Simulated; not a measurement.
# O2Ho2SeS, a composed functional: a self-consistent calculation at fixed positions

Program: an electronic-structure code (development build), plane waves with its own PAW datasets. The cell is a crystal's, with a point defect. It was generated, and needn't be a real material.

## Input

Lengths are in Å, energies in eV and positions fractional. Keys for the starting density, mixing and convergence are left out.

```yaml
crystal:
  lattice:
    - [4.19907, 0.029925, -0.016365]
    - [-2.073619, 3.482702, -0.038545]
    - [-0.029085, -0.095894, 7.390432]
  atoms:
    - { symbol: O, position: [0.347896, 0.689036, 0.599206] }
    - { symbol: O, position: [0.647354, 0.343282, 0.376196] }
    - { symbol: Ho, position: [0.297259, 0.603768, 0.306232] }
    - { symbol: Ho, position: [0.648137, 0.327326, 0.654869] }
    - { symbol: Se, position: [0.011028, 0.011968, 0.982325] }
    - { symbol: S, position: [0.226233, 0.614949, 0.898938] }
kpoints:
  mp_grid: { grid: [5, 5, 3], shift: [0.0, 0.5, 0.5] }
magnetization:
  spin_polarized: false
scf:
  occupations: { method: fermi_dirac }
  lower_state_search: "off"
hamiltonian:
  pseudopotentials: { kind: paw }
  xc: { exchange: { pbe: 0.56, b88: 0.44 }, correlation: lyp }
basis:
  ecutwfc: 420
```

## Result

- Free energy: -30164.9114 eV per cell, -5027.4852 eV per atom (its zero depends on the PAW datasets)
- Energy extrapolated to zero smearing: -30164.2811 eV per cell
- Valence electrons: 76
- k-points at the start of the run: 38
- Spin: not polarised

Electrons near each atom are the smooth valence density's integral over a sphere (radii in Å: O 0.95, Ho 1.40, Se 1.40, S 1.32). The spheres may overlap, only waves up to 11 Å⁻¹ are summed, and the values aren't ionic charges.

| Atom | Electrons |
|---|---|
| O 1 | 5.70 |
| O 2 | 5.71 |
| Ho 3 | 19.01 |
| Ho 4 | 19.15 |
| Se 5 | 15.24 |
| S 6 | 5.57 |

Long-wave Fourier components of the smooth valence density, as its integral over the cell times exp(-iG·r), in electrons:

| h k l | d, Å | Re | Im |
|---|---|---|---|
| 0 0 1 | 7.388 | -7.23 | 1.92 |
| 0 0 2 | 3.694 | -2.64 | 1.96 |
| 1 0 0 | 3.623 | -6.96 | -6.60 |
| 1 -1 0 | 3.577 | -6.77 | 2.20 |
| 0 1 0 | 3.497 | -14.2 | -2.42 |
| 1 0 -1 | 3.279 | 38.1 | -3.32 |
| 1 -1 1 | 3.228 | 34.5 | 3.27 |
| 1 0 1 | 3.227 | 6.63 | -5.58 |
| 1 -1 -1 | 3.211 | 1.38 | 5.07 |
| 0 1 -1 | 3.193 | 8.38 | -1.86 |
| 0 1 1 | 3.129 | 32.1 | 9.72 |
| 1 0 -2 | 2.613 | 1.95 | -3.78 |
| 1 -1 2 | 2.579 | 1.78 | 0.45 |
| 0 1 -2 | 2.573 | 26.9 | 0.28 |

This state isn't known to be the ground state.
